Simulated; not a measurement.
# O3TiLa, r2SCAN: a self-consistent calculation at fixed positions

Program: an electronic-structure code (development build), plane waves with its own PAW datasets. The cell is strained, with displaced atoms. It was generated, and needn't be a real material.

## Input

Lengths are in Å, energies in eV and positions fractional. Keys for the starting density, mixing and convergence are left out.

```yaml
crystal:
  lattice:
    - [3.88903, -0.024855, 0.014464]
    - [-0.024855, 3.867985, 0.0087]
    - [0.014464, 0.0087, 3.923607]
  atoms:
    - { symbol: O, position: [0.52024, 0.51411, 0.013722] }
    - { symbol: O, position: [0.006609, 0.443692, 0.520072] }
    - { symbol: O, position: [0.453656, 0.984542, 0.545664] }
    - { symbol: Ti, position: [0.465264, 0.445155, 0.526347] }
    - { symbol: La, position: [0.002651, 0.966386, 0.9998] }
kpoints:
  mp_grid: { grid: [5, 5, 5], shift: [0.0, 0.5, 0.0] }
magnetization:
  spin_polarized: false
scf:
  occupations: { method: cold, width: 0.0414 }
  lower_state_search: "off"
hamiltonian:
  pseudopotentials: { kind: paw }
  xc: r2scan
basis:
  ecutwfc: 500
```

## Result

- Free energy: -10483.6358 eV per cell, -2096.7272 eV per atom (its zero depends on the PAW datasets)
- Energy extrapolated to zero smearing: -10483.6355 eV per cell
- Valence electrons: 41
- k-points at the start of the run: 63
- Spin: not polarised

Electrons near each atom are the smooth valence density's integral over a sphere (radii in Å: O 0.95, Ti 1.40, La 1.40). The spheres may overlap, only waves up to 11 Å⁻¹ are summed, and the values aren't ionic charges.

| Atom | Electrons |
|---|---|
| O 1 | 5.79 |
| O 2 | 5.83 |
| O 3 | 5.85 |
| Ti 4 | 12.58 |
| La 5 | 8.19 |

Long-wave Fourier components of the smooth valence density, as its integral over the cell times exp(-iG·r), in electrons:

| h k l | d, Å | Re | Im |
|---|---|---|---|
| 0 0 1 | 3.924 | -7.66 | 3.12 |
| 1 0 0 | 3.889 | -7.57 | -3.02 |
| 0 1 0 | 3.868 | -7.34 | -2.54 |
| 1 0 1 | 2.772 | 6.16 | 1.97 |
| 0 1 1 | 2.761 | 5.81 | 4.50 |
| 1 -1 0 | 2.760 | 6.19 | -0.98 |
| 1 0 -1 | 2.752 | 4.75 | 4.66 |
| 0 1 -1 | 2.748 | 4.79 | 4.42 |
| 1 1 0 | 2.725 | 5.17 | 0.41 |
| 1 -1 1 | 2.260 | 6.96 | -1.43 |
| 1 -1 -1 | 2.255 | 6.69 | 0.17 |
| 1 1 1 | 2.247 | 7.38 | -1.82 |
| 1 1 -1 | 2.229 | 7.37 | -0.05 |
| 0 0 2 | 1.962 | 14.1 | -4.41 |

This state isn't known to be the ground state.
